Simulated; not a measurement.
# Ga2O4Cu2, PBE +U: a self-consistent calculation at fixed positions

Program: an electronic-structure code (development build), plane waves with its own PAW datasets. The cell matches entry 1537363 of the Crystallography Open Database, at 1.009 times its volume per atom.

## Input

Lengths are in Å, energies in eV and positions fractional. Keys for the starting density, mixing and convergence are left out.

```yaml
crystal:
  lattice:
    - [11.9669307, 0.0, 0.0]
    - [5.21287605, 2.9373038, 0.0]
    - [5.21287605, 1.36757185, 2.59951783]
  atoms:
    - { symbol: Ga, position: [0.25, 0.5, 0.5] }
    - { symbol: Ga, position: [0.75, 0.5, 0.5] }
    - { symbol: O, position: [0.055, 0.11, 0.11] }
    - { symbol: O, position: [0.555, 0.11, 0.11] }
    - { symbol: O, position: [0.445, 0.89, 0.89] }
    - { symbol: O, position: [0.945, 0.89, 0.89] }
    - { symbol: Cu, position: [0.0, 0.0, 0.0] }
    - { symbol: Cu, position: [0.5, 0.0, 0.0] }
kpoints:
  mp_grid: { grid: [4, 7, 7], shift: [0.5, 0.5, 0.5] }
magnetization:
  spin_polarized: true
scf:
  occupations: { method: gaussian, width: 0.0557 }
hamiltonian:
  pseudopotentials: { kind: paw }
  xc: pbe
  hubbard:
    projectors: all-electron-ortho-atomic
    sites: [{ species: Cu, l: d, u_eff: 4.46 }]
basis:
  ecutwfc: 420
```

## Result

- Free energy: -23085.5093 eV per cell, -2885.6887 eV per atom (its zero depends on the PAW datasets)
- Energy extrapolated to zero smearing: -23085.5093 eV per cell
- Valence electrons: 88
- k-points at the start of the run: 56
- Spin: collinear, with every site's spin moment under 0.01 μB

Electrons near each atom are the smooth valence density's integral over a sphere (radii in Å: Ga 1.40, O 0.95, Cu 1.40). The spheres may overlap, only waves up to 11 Å⁻¹ are summed, and the values aren't ionic charges.

| Atom | Electrons |
|---|---|
| Ga 1 | 12.79 |
| Ga 2 | 12.79 |
| O 3 | 5.75 |
| O 4 | 5.75 |
| O 5 | 5.75 |
| O 6 | 5.75 |
| Cu 7 | 18.79 |
| Cu 8 | 18.79 |

Long-wave Fourier components of the smooth valence density, as its integral over the cell times exp(-iG·r), in electrons:

| h k l | d, Å | Re | Im |
|---|---|---|---|
| 2 1 1 | 5.721 | 1.40 | 0.00 |
| 4 2 2 | 2.860 | 36.9 | 0.00 |
| 2 0 0 | 2.599 | 22.9 | 0.00 |
| 0 0 1 | 2.599 | 22.9 | 0.00 |
| 0 1 0 | 2.599 | 22.9 | 0.00 |
| 2 0 1 | 2.514 | 45.9 | 0.00 |
| 2 1 0 | 2.514 | 45.9 | 0.00 |
| 0 1 1 | 2.514 | 45.9 | 0.00 |
| 4 1 1 | 2.242 | 27.1 | 0.00 |
| 2 1 2 | 2.242 | 27.1 | 0.00 |
| 2 2 1 | 2.242 | 27.1 | 0.00 |
| 4 1 2 | 2.088 | -2.98 | 0.00 |
| 4 2 1 | 2.088 | -2.98 | 0.00 |
| 2 2 2 | 2.088 | -2.98 | 0.00 |

This state isn't known to be the ground state.
